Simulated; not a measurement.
# Au2Br5Cs2, r2SCAN: a self-consistent calculation at fixed positions

Program: an electronic-structure code (development build), plane waves with its own PAW datasets. The cell is a crystal's, with a point defect. It was generated, and needn't be a real material.

## Input

Lengths are in Å, energies in eV and positions fractional. Keys for the starting density, mixing and convergence are left out.

```yaml
crystal:
  lattice:
    - [0.118863, 7.769961, 0.138408]
    - [7.804684, 0.118863, 0.016058]
    - [3.950073, 3.843558, -5.509294]
  atoms:
    - { symbol: Au, position: [0.006753, 0.959846, 0.017246] }
    - { symbol: Au, position: [0.524342, 0.553002, 0.986828] }
    - { symbol: Br, position: [0.255255, 0.235741, 0.966633] }
    - { symbol: Br, position: [0.234864, 0.774737, 0.962998] }
    - { symbol: Br, position: [0.804866, 0.7777, 0.977766] }
    - { symbol: Br, position: [0.760286, 0.236962, 0.965938] }
    - { symbol: Br, position: [0.288882, 0.299289, 0.422502] }
    - { symbol: Cs, position: [0.679114, 0.261297, 0.561384] }
    - { symbol: Cs, position: [0.244556, 0.70689, 0.500169] }
kpoints:
  mp_grid: { grid: [3, 3, 3], shift: [0.0, 0.0, 0.0] }
magnetization:
  spin_polarized: false
scf:
  occupations: { method: cold, width: 0.0352 }
  lower_state_search: "off"
hamiltonian:
  pseudopotentials: { kind: paw }
  xc: r2scan
basis:
  ecutwfc: 500
```

## Result

- Free energy: -51670.1534 eV per cell, -5741.1282 eV per atom (its zero depends on the PAW datasets)
- Energy extrapolated to zero smearing: -51670.1527 eV per cell
- Valence electrons: 91
- k-points at the start of the run: 14
- Spin: not polarised

Electrons near each atom are the smooth valence density's integral over a sphere (radii in Å: Au 1.40, Br 1.40, Cs 1.40). The spheres may overlap, only waves up to 11 Å⁻¹ are summed, and the values aren't ionic charges.

| Atom | Electrons |
|---|---|
| Au 1 | 17.94 |
| Au 2 | 17.71 |
| Br 3 | 6.08 |
| Br 4 | 6.29 |
| Br 5 | 6.19 |
| Br 6 | 6.04 |
| Br 7 | 6.15 |
| Cs 8 | 6.69 |
| Cs 9 | 6.67 |

Long-wave Fourier components of the smooth valence density, as its integral over the cell times exp(-iG·r), in electrons:

| h k l | d, Å | Re | Im |
|---|---|---|---|
| 1 0 0 | 6.484 | -1.29 | -4.91 |
| 0 1 0 | 6.406 | -0.85 | 3.50 |
| 0 1 1 | 6.386 | 7.20 | 12.4 |
| 1 0 1 | 6.270 | 1.73 | 4.63 |
| 1 1 1 | 5.589 | 24.8 | -4.16 |
| 0 0 1 | 5.584 | 37.1 | 3.65 |
| 1 -1 0 | 5.421 | 25.5 | -5.13 |
| 1 1 0 | 4.007 | 32.1 | 3.39 |
| 1 -1 -1 | 3.934 | 31.1 | 1.83 |
| 0 2 1 | 3.901 | 20.5 | -4.85 |
| 1 1 2 | 3.896 | 31.7 | -4.18 |
| 2 0 1 | 3.882 | 24.4 | -3.83 |
| 1 -1 1 | 3.846 | 31.8 | -6.45 |
| 1 0 -1 | 3.404 | 6.48 | 7.39 |

This state isn't known to be the ground state.
